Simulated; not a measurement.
# I6Cs2Pt, PBEsol: a self-consistent calculation at fixed positions

Program: an electronic-structure code (development build), plane waves with its own PAW datasets. The cell is strained, with displaced atoms. It was generated, and needn't be a real material.

## Input

Lengths are in Å, energies in eV and positions fractional. Keys for the starting density, mixing and convergence are left out.

```yaml
crystal:
  lattice:
    - [-0.216753, 5.564088, 5.418776]
    - [5.796278, -0.224209, 5.426231]
    - [5.524614, 5.299879, 0.047455]
  atoms:
    - { symbol: I, position: [0.241659, 0.26661, 0.770582] }
    - { symbol: I, position: [0.768034, 0.750068, 0.250977] }
    - { symbol: I, position: [0.78243, 0.250824, 0.228252] }
    - { symbol: I, position: [0.232202, 0.730161, 0.772272] }
    - { symbol: I, position: [0.205933, 0.73958, 0.284044] }
    - { symbol: I, position: [0.76555, 0.249621, 0.739201] }
    - { symbol: Cs, position: [0.281873, 0.246859, 0.200742] }
    - { symbol: Cs, position: [0.711417, 0.771563, 0.76422] }
    - { symbol: Pt, position: [0.021697, 0.018708, 0.973825] }
kpoints:
  mp_grid: { grid: [3, 3, 3], shift: [0.5, 0.5, 0.5] }
magnetization:
  spin_polarized: false
scf:
  occupations: { method: fermi_dirac }
  lower_state_search: "off"
hamiltonian:
  pseudopotentials: { kind: paw }
  xc: pbesol
basis:
  ecutwfc: 420
```

## Result

- Free energy: -68155.6937 eV per cell, -7572.8549 eV per atom (its zero depends on the PAW datasets)
- Energy extrapolated to zero smearing: -68155.6572 eV per cell
- Valence electrons: 138
- k-points at the start of the run: 14
- Spin: not polarised

Electrons near each atom are the smooth valence density's integral over a sphere (radii in Å: I 1.40, Cs 1.40, Pt 1.40). The spheres may overlap, only waves up to 11 Å⁻¹ are summed, and the values aren't ionic charges.

| Atom | Electrons |
|---|---|
| I 1 | 15.14 |
| I 2 | 15.05 |
| I 3 | 15.05 |
| I 4 | 15.05 |
| I 5 | 15.05 |
| I 6 | 15.07 |
| Cs 7 | 6.70 |
| Cs 8 | 6.68 |
| Pt 9 | 16.88 |

Long-wave Fourier components of the smooth valence density, as the integral over the cell of the density times exp(-iG·r), in electrons:

| h k l | d, Å | Re | Im |
|---|---|---|---|
| 0 1 0 | 6.605 | 12.5 | -1.96 |
| 1 0 0 | 6.595 | 25.6 | -2.01 |
| 1 1 1 | 6.278 | 13.9 | -1.20 |
| 0 0 1 | 6.205 | 20.0 | 3.00 |
| 0 1 1 | 5.752 | 31.5 | -6.17 |
| 1 0 1 | 5.529 | 31.2 | -5.83 |
| 1 1 0 | 5.399 | 29.3 | 2.77 |
| 1 -1 0 | 4.170 | -2.28 | 2.32 |
| 1 2 1 | 3.957 | -2.14 | 2.67 |
| 1 0 -1 | 3.916 | -4.09 | -0.77 |
| 2 1 1 | 3.878 | -2.21 | -1.78 |
| 0 1 -1 | 3.847 | -3.32 | -6.61 |
| 1 1 2 | 3.825 | -3.66 | -2.34 |
| 0 2 1 | 3.528 | 7.46 | -0.30 |

This state isn't known to be the ground state.
